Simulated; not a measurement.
# HoClO4Bi2, PBE: a self-consistent calculation at fixed positions

Program: an electronic-structure code (development build), plane waves with its own PAW datasets. The cell matches entry 1526501 of the Crystallography Open Database, at 1.006 times its volume per atom.

## Input

Lengths are in Å, energies in eV and positions fractional. Keys for the starting density, mixing and convergence are left out.

```yaml
crystal:
  lattice:
    - [3.856835, 0.0, 0.0]
    - [0.0, 3.856835, 0.0]
    - [0.0, 0.0, 8.902393]
  atoms:
    - { symbol: Ho, position: [0.0, 0.0, 0.0] }
    - { symbol: Cl, position: [0.0, 0.0, 0.5] }
    - { symbol: O, position: [0.5, 0.0, 0.847] }
    - { symbol: O, position: [0.0, 0.5, 0.847] }
    - { symbol: O, position: [0.5, 0.0, 0.153] }
    - { symbol: O, position: [0.0, 0.5, 0.153] }
    - { symbol: Bi, position: [0.5, 0.5, 0.7191] }
    - { symbol: Bi, position: [0.5, 0.5, 0.2809] }
kpoints:
  mp_grid: { grid: [5, 5, 2], shift: [0.0, 0.0, 0.5] }
magnetization:
  spin_polarized: false
scf:
  occupations: { method: fermi_dirac }
  lower_state_search: "off"
hamiltonian:
  pseudopotentials: { kind: paw }
  xc: pbe
basis:
  ecutwfc: 420
```

## Result

- Free energy: -39464.2683 eV per cell, -4933.0335 eV per atom (its zero depends on the PAW datasets)
- Energy extrapolated to zero smearing: -39463.9394 eV per cell
- Valence electrons: 82
- k-points at the start of the run: 6
- Spin: not polarised

Electrons near each atom are the smooth valence density's integral over a sphere (radii in Å: Ho 1.40, Cl 1.28, O 0.95, Bi 1.40). The spheres may overlap, only waves up to 11 Å⁻¹ are summed, and the values aren't ionic charges.

| Atom | Electrons |
|---|---|
| Ho 1 | 18.99 |
| Cl 2 | 6.20 |
| O 3 | 5.69 |
| O 4 | 5.69 |
| O 5 | 5.69 |
| O 6 | 5.69 |
| Bi 7 | 12.73 |
| Bi 8 | 12.73 |

Long-wave Fourier components of the smooth valence density, as its integral over the cell times exp(-iG·r), in electrons:

| h k l | d, Å | Re | Im |
|---|---|---|---|
| 0 0 1 | 8.902 | 21.3 | 0.00 |
| 0 0 2 | 4.451 | -5.31 | 0.00 |
| 0 1 0 | 3.857 | 0.94 | 0.00 |
| 1 0 0 | 3.857 | 0.94 | 0.00 |
| 0 1 1 | 3.539 | 14.3 | 0.00 |
| 0 1 -1 | 3.539 | 14.3 | 0.00 |
| 1 0 1 | 3.539 | 14.3 | 0.00 |
| 1 0 -1 | 3.539 | 14.3 | 0.00 |
| 0 0 3 | 2.967 | 1.17 | 0.00 |
| 0 1 2 | 2.915 | 30.7 | 0.00 |
| 0 1 -2 | 2.915 | 30.7 | 0.00 |
| 1 0 2 | 2.915 | 30.7 | 0.00 |
| 1 0 -2 | 2.915 | 30.7 | 0.00 |
| 1 1 0 | 2.727 | 12.8 | 0.00 |

This state isn't known to be the ground state.
